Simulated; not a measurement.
# Zr2Ti2N4, PBEsol +U: a self-consistent calculation at fixed positions

Program: an electronic-structure code (development build), plane waves with its own PAW datasets. The cell is a known structure type with other elements put in, at an estimated volume. It was generated, and needn't be a real material.

## Input

Lengths are in Å, energies in eV and positions fractional. Keys for the starting density, mixing and convergence are left out.

```yaml
crystal:
  lattice:
    - [3.68054672, 0.0, 0.0]
    - [0.0, 3.37817352, 0.0]
    - [0.0, 0.0, 7.05170771]
  atoms:
    - { symbol: Zr, position: [0.25, 0.75, 0.849] }
    - { symbol: Zr, position: [0.75, 0.25, 0.151] }
    - { symbol: Ti, position: [0.25, 0.75, 0.414], spin: 1, spin_axis: [0.56799, -0.05991, -0.82085] }
    - { symbol: Ti, position: [0.75, 0.25, 0.586], spin: 1, spin_axis: [0.87608, 0.47443, 0.08602] }
    - { symbol: "N", position: [0.25, 0.25, 0.5255] }
    - { symbol: "N", position: [0.75, 0.75, 0.4745] }
    - { symbol: "N", position: [0.25, 0.75, 0.1632] }
    - { symbol: "N", position: [0.75, 0.25, 0.8368] }
kpoints:
  mp_grid: { grid: [5, 5, 3], shift: [0.0, 0.0, 0.5] }
magnetization:
  noncollinear: true
  spin_orbit: false
scf:
  occupations: { method: cold, width: 0.0374 }
hamiltonian:
  pseudopotentials: { kind: paw }
  xc: pbesol
  hubbard:
    projectors: all-electron-ortho-atomic
    sites: [{ species: Ti, l: d, u_eff: 5.3 }]
basis:
  ecutwfc: 420
```

## Result

- Free energy: -14717.4847 eV per cell, -1839.6856 eV per atom (its zero depends on the PAW datasets)
- Energy extrapolated to zero smearing: -14717.4846 eV per cell
- Valence electrons: 68
- k-points at the start of the run: 75
- Spin: spinor wavefunctions, with every site's spin moment under 0.01 μB

Electrons near each atom are the smooth valence density's integral over a sphere (radii in Å: Zr 1.40, Ti 1.40, N 1.02). The spheres may overlap, only waves up to 11 Å⁻¹ are summed, and the values aren't ionic charges.

| Atom | Electrons |
|---|---|
| Zr 1 | 10.13 |
| Zr 2 | 10.13 |
| Ti 3 | 13.21 |
| Ti 4 | 13.21 |
| N 5 | 5.35 |
| N 6 | 5.35 |
| N 7 | 5.01 |
| N 8 | 5.01 |

Eigenvalues of the Hubbard occupation matrices (spin and orbital together):

- Ti 3 3d: 0.18 0.18 0.24 0.24 0.30 0.30 0.31 0.31 0.35 0.35
- Ti 4 3d: 0.18 0.18 0.24 0.24 0.30 0.30 0.31 0.31 0.35 0.35

Long-wave Fourier components of the smooth valence density, as its integral over the cell times exp(-iG·r), in electrons:

| h k l | d, Å | Re | Im |
|---|---|---|---|
| 0 0 1 | 7.052 | -10.7 | 0.00 |
| 0 0 2 | 3.526 | 7.13 | 0.00 |
| 1 0 1 | 3.263 | -2.57 | 0.00 |
| 1 0 -1 | 3.263 | 2.57 | 0.00 |
| 0 1 1 | 3.047 | 4.96 | 0.00 |
| 0 1 -1 | 3.047 | -4.96 | 0.00 |
| 1 0 2 | 2.546 | 13.2 | 0.00 |
| 1 0 -2 | 2.546 | -13.2 | 0.00 |
| 1 1 0 | 2.489 | 21.5 | 0.00 |
| 1 -1 0 | 2.489 | -21.5 | 0.00 |
| 0 1 2 | 2.439 | -16.1 | 0.00 |
| 0 1 -2 | 2.439 | 16.1 | 0.00 |
| 0 0 3 | 2.351 | -17.7 | 0.00 |
| 1 1 1 | 2.347 | 3.11 | 0.00 |

This state isn't known to be the ground state.
